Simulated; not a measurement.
# I6Cs2Si2, PBE: a self-consistent calculation at fixed positions

Program: an electronic-structure code (development build), plane waves with its own PAW datasets. The cell is a known structure type with other elements put in, then strained and with its atoms displaced. It was generated, and needn't be a real material.

## Input

Lengths are in Å, energies in eV and positions fractional. Keys for the starting density, mixing and convergence are left out.

```yaml
crystal:
  lattice:
    - [4.61135, 0.08357, -0.014049]
    - [2.171194, -7.385886, -0.249519]
    - [0.036017, -0.38633, -11.6711]
  atoms:
    - { symbol: I, position: [0.876954, 0.148329, 0.737832] }
    - { symbol: I, position: [0.065457, 0.851375, 0.252166] }
    - { symbol: Cs, position: [0.261338, 0.487677, 0.758593] }
    - { symbol: Cs, position: [0.765869, 0.511506, 0.245281] }
    - { symbol: I, position: [0.651983, 0.707667, 0.93442] }
    - { symbol: I, position: [0.38072, 0.286295, 0.430516] }
    - { symbol: I, position: [0.313954, 0.306676, 0.049873] }
    - { symbol: I, position: [0.648912, 0.706069, 0.561574] }
    - { symbol: Si, position: [0.00628, 0.989268, 0.014272] }
    - { symbol: Si, position: [0.011215, 0.000535, 0.507292] }
kpoints:
  mp_grid: { grid: [4, 3, 2], shift: [0.0, 0.5, 0.0] }
magnetization:
  spin_polarized: false
scf:
  occupations: { method: fermi_dirac }
  lower_state_search: "off"
hamiltonian:
  pseudopotentials: { kind: paw }
  xc: pbe
basis:
  ecutwfc: 420
```

## Result

- Free energy: -57695.1115 eV per cell, -5769.5112 eV per atom (its zero depends on the PAW datasets)
- Energy extrapolated to zero smearing: -57695.1114 eV per cell
- Valence electrons: 128
- k-points at the start of the run: 14
- Spin: not polarised

Electrons near each atom are the smooth valence density's integral over a sphere (radii in Å: I 1.40, Cs 1.40, Si 1.40). The spheres may overlap, only waves up to 11 Å⁻¹ are summed, and the values aren't ionic charges.

| Atom | Electrons |
|---|---|
| I 1 | 15.09 |
| I 2 | 15.10 |
| Cs 3 | 6.73 |
| Cs 4 | 6.73 |
| I 5 | 15.06 |
| I 6 | 15.07 |
| I 7 | 15.07 |
| I 8 | 15.06 |
| Si 9 | 2.50 |
| Si 10 | 2.51 |

Long-wave Fourier components of the smooth valence density, as its integral over the cell times exp(-iG·r), in electrons:

| h k l | d, Å | Re | Im |
|---|---|---|---|
| 0 0 1 | 11.652 | -0.22 | 0.57 |
| 0 1 0 | 7.412 | -7.05 | 0.38 |
| 0 1 1 | 6.449 | 0.21 | 0.54 |
| 0 1 -1 | 6.075 | -6.32 | 0.86 |
| 0 0 2 | 5.826 | 4.85 | 0.90 |
| 0 1 2 | 4.734 | -11.3 | -1.96 |
| 1 0 0 | 4.447 | -4.70 | 3.95 |
| 0 1 -2 | 4.441 | -12.1 | 0.83 |
| 1 1 0 | 4.356 | -5.26 | 4.31 |
| 1 0 -1 | 4.172 | 22.6 | -0.15 |
| 1 0 1 | 4.138 | -16.3 | -7.69 |
| 1 1 1 | 4.117 | 9.34 | 0.59 |
| 1 1 -1 | 4.045 | -18.0 | -2.53 |
| 0 0 3 | 3.884 | 5.30 | 1.21 |

This state isn't known to be the ground state.
